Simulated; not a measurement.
# Rh2Lu2, PBEsol: a self-consistent calculation at fixed positions

Program: an electronic-structure code (development build), plane waves with its own PAW datasets. The cell matches entry 1523660 of the Crystallography Open Database, at 0.984 times its volume per atom.

## Input

Lengths are in Å, energies in eV and positions fractional. Keys for the starting density, mixing and convergence are left out.

```yaml
crystal:
  lattice:
    - [3.31651744, 0.0, 0.0]
    - [0.0, 6.63303487, 0.0]
    - [0.0, 0.0, 3.31651744]
  atoms:
    - { symbol: Rh, position: [0.5, 0.25, 0.5], spin: 1, spin_axis: [1.0, 0.0, 0.0] }
    - { symbol: Rh, position: [0.5, 0.75, 0.5], spin: 1, spin_axis: [-0.5, 0.86602, 0.0] }
    - { symbol: Lu, position: [0.0, 0.0, 0.0] }
    - { symbol: Lu, position: [0.0, 0.5, 0.0] }
kpoints:
  mp_grid: { grid: [5, 3, 5], shift: [0.5, 0.0, 0.5] }
magnetization:
  noncollinear: true
  spin_orbit: false
scf:
  occupations: { method: gaussian, width: 0.0302 }
hamiltonian:
  pseudopotentials: { kind: paw }
  xc: pbesol
basis:
  ecutwfc: 420
```

## Result

- Free energy: -41903.8362 eV per cell, -10475.9591 eV per atom (its zero depends on the PAW datasets)
- Energy extrapolated to zero smearing: -41903.8349 eV per cell
- Valence electrons: 84
- k-points at the start of the run: 12
- Spin: spinor wavefunctions, with every site's spin moment under 0.01 μB

Electrons near each atom are the smooth valence density's integral over a sphere (radii in Å: Rh 1.40, Lu 1.40). The spheres may overlap, only waves up to 11 Å⁻¹ are summed, and the values aren't ionic charges.

| Atom | Electrons |
|---|---|
| Rh 1 | 16.26 |
| Rh 2 | 16.26 |
| Lu 3 | 23.09 |
| Lu 4 | 23.09 |

Long-wave Fourier components of the smooth valence density, as its integral over the cell times exp(-iG·r), in electrons:

| h k l | d, Å | Re | Im |
|---|---|---|---|
| 0 0 1 | 3.317 | 13.2 | 0.00 |
| 1 0 0 | 3.317 | 13.2 | 0.00 |
| 0 2 0 | 3.317 | 13.2 | 0.00 |
| 1 0 1 | 2.345 | 45.5 | 0.00 |
| 1 0 -1 | 2.345 | 45.5 | 0.00 |
| 0 2 1 | 2.345 | 45.5 | 0.00 |
| 0 2 -1 | 2.345 | 45.5 | 0.00 |
| 1 2 0 | 2.345 | 45.5 | 0.00 |
| 1 -2 0 | 2.345 | 45.5 | 0.00 |
| 1 2 1 | 1.915 | 11.7 | 0.00 |
| 1 2 -1 | 1.915 | 11.7 | 0.00 |
| 1 -2 1 | 1.915 | 11.7 | 0.00 |
| 1 -2 -1 | 1.915 | 11.7 | 0.00 |
| 0 0 2 | 1.658 | 29.4 | 0.00 |

This state isn't known to be the ground state.
